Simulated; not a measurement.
# Si3Zr4S4, a composed functional: a self-consistent calculation at fixed positions

Program: an electronic-structure code (development build), plane waves with its own PAW datasets. The cell is a crystal's, with a point defect. It was generated, and needn't be a real material.

## Input

Lengths are in Å, energies in eV and positions fractional. Keys for the starting density, mixing and convergence are left out.

```yaml
crystal:
  lattice:
    - [7.132849, 0.100056, -0.059836]
    - [0.050028, 3.461275, -0.016348]
    - [-0.0663, -0.036229, 7.970021]
  atoms:
    - { symbol: Si, position: [0.97919, 0.943055, 0.997346] }
    - { symbol: Si, position: [0.493866, 0.01487, 0.983918] }
    - { symbol: Si, position: [0.279501, 0.556681, 0.006957] }
    - { symbol: Zr, position: [0.955379, 0.472726, 0.306304] }
    - { symbol: Zr, position: [0.485004, 0.567114, 0.285561] }
    - { symbol: Zr, position: [0.250228, 0.997447, 0.758037] }
    - { symbol: Zr, position: [0.755872, 0.986971, 0.72656] }
    - { symbol: S, position: [0.001279, 0.502709, 0.633399] }
    - { symbol: S, position: [0.518777, 0.45728, 0.606095] }
    - { symbol: S, position: [0.237978, 0.961956, 0.407598] }
    - { symbol: S, position: [0.746271, 0.973114, 0.388219] }
kpoints:
  mp_grid: { grid: [3, 5, 3], shift: [0.0, 0.5, 0.0] }
magnetization:
  spin_polarized: false
scf:
  occupations: { method: fermi_dirac }
  lower_state_search: "off"
hamiltonian:
  pseudopotentials: { kind: paw }
  xc: { exchange: r2scan, correlation: pbe }
total_charge: -1
basis:
  ecutwfc: 500
```

## Result

- Free energy: -22318.4705 eV per cell, -2028.9519 eV per atom (its zero depends on the PAW datasets)
- Energy extrapolated to zero smearing: -22318.3910 eV per cell
- Valence electrons: 85
- k-points at the start of the run: 23
- Spin: not polarised

Electrons near each atom are the smooth valence density's integral over a sphere (radii in Å: Si 1.40, Zr 1.40, S 1.32). The spheres may overlap, only waves up to 11 Å⁻¹ are summed, and the values aren't ionic charges.

| Atom | Electrons |
|---|---|
| Si 1 | 3.36 |
| Si 2 | 3.77 |
| Si 3 | 3.92 |
| Zr 4 | 10.22 |
| Zr 5 | 10.23 |
| Zr 6 | 10.29 |
| Zr 7 | 10.20 |
| S 8 | 5.69 |
| S 9 | 5.63 |
| S 10 | 5.60 |
| S 11 | 5.86 |

Long-wave Fourier components of the smooth valence density, as its integral over the cell times exp(-iG·r), in electrons:

| h k l | d, Å | Re | Im |
|---|---|---|---|
| 0 0 1 | 7.969 | -13.2 | 1.95 |
| 1 0 0 | 7.130 | -0.33 | -0.46 |
| 1 0 -1 | 5.358 | -3.00 | -6.26 |
| 1 0 1 | 5.271 | 0.39 | -3.72 |
| 0 0 2 | 3.985 | -19.4 | 7.07 |
| 2 0 0 | 3.565 | 0.41 | 5.39 |
| 1 0 -2 | 3.503 | -2.25 | -3.78 |
| 0 1 0 | 3.460 | 2.39 | 3.90 |
| 1 0 2 | 3.454 | 1.40 | -1.43 |
| 2 0 -1 | 3.274 | -4.99 | 17.0 |
| 2 0 1 | 3.234 | 3.18 | -15.6 |
| 0 1 -1 | 3.184 | 1.65 | -16.7 |
| 0 1 1 | 3.164 | 5.87 | 16.9 |
| 1 1 0 | 3.148 | 0.96 | -2.41 |

This state isn't known to be the ground state.
